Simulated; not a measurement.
# CmO2, PBE: a self-consistent calculation at fixed positions

Program: an electronic-structure code (development build), plane waves with its own PAW datasets. The cell matches entry 9009009 of the Crystallography Open Database, at 1.012 times its volume per atom.

## Input

Lengths are in Å, energies in eV and positions fractional. Keys for the starting density, mixing and convergence are left out.

```yaml
crystal:
  lattice:
    - [0.0, 2.696447, 2.696447]
    - [2.696447, 0.0, 2.696447]
    - [2.696447, 2.696447, 0.0]
  atoms:
    - { symbol: Cm, position: [0.0, 0.0, 0.0] }
    - { symbol: O, position: [0.25, 0.25, 0.25] }
    - { symbol: O, position: [0.75, 0.75, 0.75] }
kpoints:
  mp_grid: { grid: [6, 6, 6], shift: [0.0, 0.0, 0.0] }
magnetization:
  spin_polarized: false
scf:
  occupations: { method: gaussian, width: 0.0197 }
  lower_state_search: "off"
hamiltonian:
  pseudopotentials: { kind: paw }
  xc: pbe
basis:
  ecutwfc: 420
```

## Result

- Free energy: -17328.9158 eV per cell, -5776.3053 eV per atom (its zero depends on the PAW datasets)
- Energy extrapolated to zero smearing: -17328.9125 eV per cell
- Valence electrons: 30
- k-points at the start of the run: 16
- Spin: not polarised

Electrons near each atom are the smooth valence density's integral over a sphere (radii in Å: Cm 1.40, O 0.95). The spheres may overlap, only waves up to 11 Å⁻¹ are summed, and the values aren't ionic charges.

| Atom | Electrons |
|---|---|
| Cm 1 | 15.55 |
| O 2 | 5.65 |
| O 3 | 5.65 |

Long-wave Fourier components of the smooth valence density, as its integral over the cell times exp(-iG·r), in electrons:

| h k l | d, Å | Re | Im |
|---|---|---|---|
| 0 0 1 | 3.114 | 9.95 | 0.00 |
| 0 1 0 | 3.114 | 9.95 | 0.00 |
| 1 0 0 | 3.114 | 9.95 | 0.00 |
| 1 1 1 | 3.114 | 9.95 | 0.00 |
| 0 1 1 | 2.696 | 0.16 | 0.00 |
| 1 0 1 | 2.696 | 0.16 | 0.00 |
| 1 1 0 | 2.696 | 0.16 | 0.00 |
| 0 1 -1 | 1.907 | 10.5 | 0.00 |
| 1 0 -1 | 1.907 | 10.5 | 0.00 |
| 1 1 2 | 1.907 | 10.5 | 0.00 |
| 1 2 1 | 1.907 | 10.5 | 0.00 |
| 1 -1 0 | 1.907 | 10.5 | 0.00 |
| 2 1 1 | 1.907 | 10.5 | 0.00 |
| 0 1 2 | 1.626 | 3.36 | 0.00 |

This state isn't known to be the ground state.
